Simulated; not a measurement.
# Rh4Eu2, PBE: a self-consistent calculation at fixed positions

Program: an electronic-structure code (development build), plane waves with its own PAW datasets. The cell is a known structure type with other elements put in, then strained and with its atoms displaced. It was generated, and needn't be a real material.

## Input

Lengths are in Å, energies in eV and positions fractional. Keys for the starting density, mixing and convergence are left out.

```yaml
crystal:
  lattice:
    - [0.010912, 3.937401, 3.915714]
    - [3.961786, -0.019404, 3.94603]
    - [3.956604, 3.962535, -0.014222]
  atoms:
    - { symbol: Rh, position: [0.626034, 0.627949, 0.626502] }
    - { symbol: Rh, position: [0.120377, 0.618027, 0.631928] }
    - { symbol: Rh, position: [0.625285, 0.627084, 0.118152] }
    - { symbol: Rh, position: [0.624201, 0.121519, 0.619282] }
    - { symbol: Eu, position: [0.997472, 0.000351, 0.006109] }
    - { symbol: Eu, position: [0.252797, 0.25109, 0.245938] }
kpoints:
  mp_grid: { grid: [4, 4, 4], shift: [0.5, 0.5, 0.5] }
magnetization:
  spin_polarized: false
scf:
  occupations: { method: fermi_dirac }
  lower_state_search: "off"
hamiltonian:
  pseudopotentials: { kind: paw }
  xc: pbe
basis:
  ecutwfc: 420
```

## Result

- Free energy: -43134.4837 eV per cell, -7189.0806 eV per atom (its zero depends on the PAW datasets)
- Energy extrapolated to zero smearing: -43133.6168 eV per cell
- Valence electrons: 102
- k-points at the start of the run: 32
- Spin: not polarised

Electrons near each atom are the smooth valence density's integral over a sphere (radii in Å: Rh 1.40, Eu 1.40). The spheres may overlap, only waves up to 11 Å⁻¹ are summed, and the values aren't ionic charges.

| Atom | Electrons |
|---|---|
| Rh 1 | 16.11 |
| Rh 2 | 16.11 |
| Rh 3 | 16.10 |
| Rh 4 | 16.10 |
| Eu 5 | 14.73 |
| Eu 6 | 14.72 |

Long-wave Fourier components of the smooth valence density, as its integral over the cell times exp(-iG·r), in electrons:

| h k l | d, Å | Re | Im |
|---|---|---|---|
| 0 1 0 | 4.583 | -6.69 | 6.76 |
| 0 0 1 | 4.575 | -5.80 | 6.80 |
| 1 1 1 | 4.553 | -5.19 | -8.51 |
| 1 0 0 | 4.536 | -6.61 | 7.22 |
| 1 0 1 | 3.959 | -0.02 | -0.36 |
| 0 1 1 | 3.954 | -1.50 | -0.72 |
| 1 1 0 | 3.938 | -1.80 | 0.42 |
| 0 1 -1 | 2.808 | 17.9 | 1.54 |
| 1 1 2 | 2.800 | 17.8 | 0.24 |
| 1 2 1 | 2.796 | 17.8 | 0.27 |
| 1 -1 0 | 2.796 | 17.8 | 0.62 |
| 1 0 -1 | 2.784 | 17.8 | -0.46 |
| 2 1 1 | 2.776 | 17.7 | 0.54 |
| 1 0 2 | 2.394 | 18.2 | 20.3 |

This state isn't known to be the ground state.
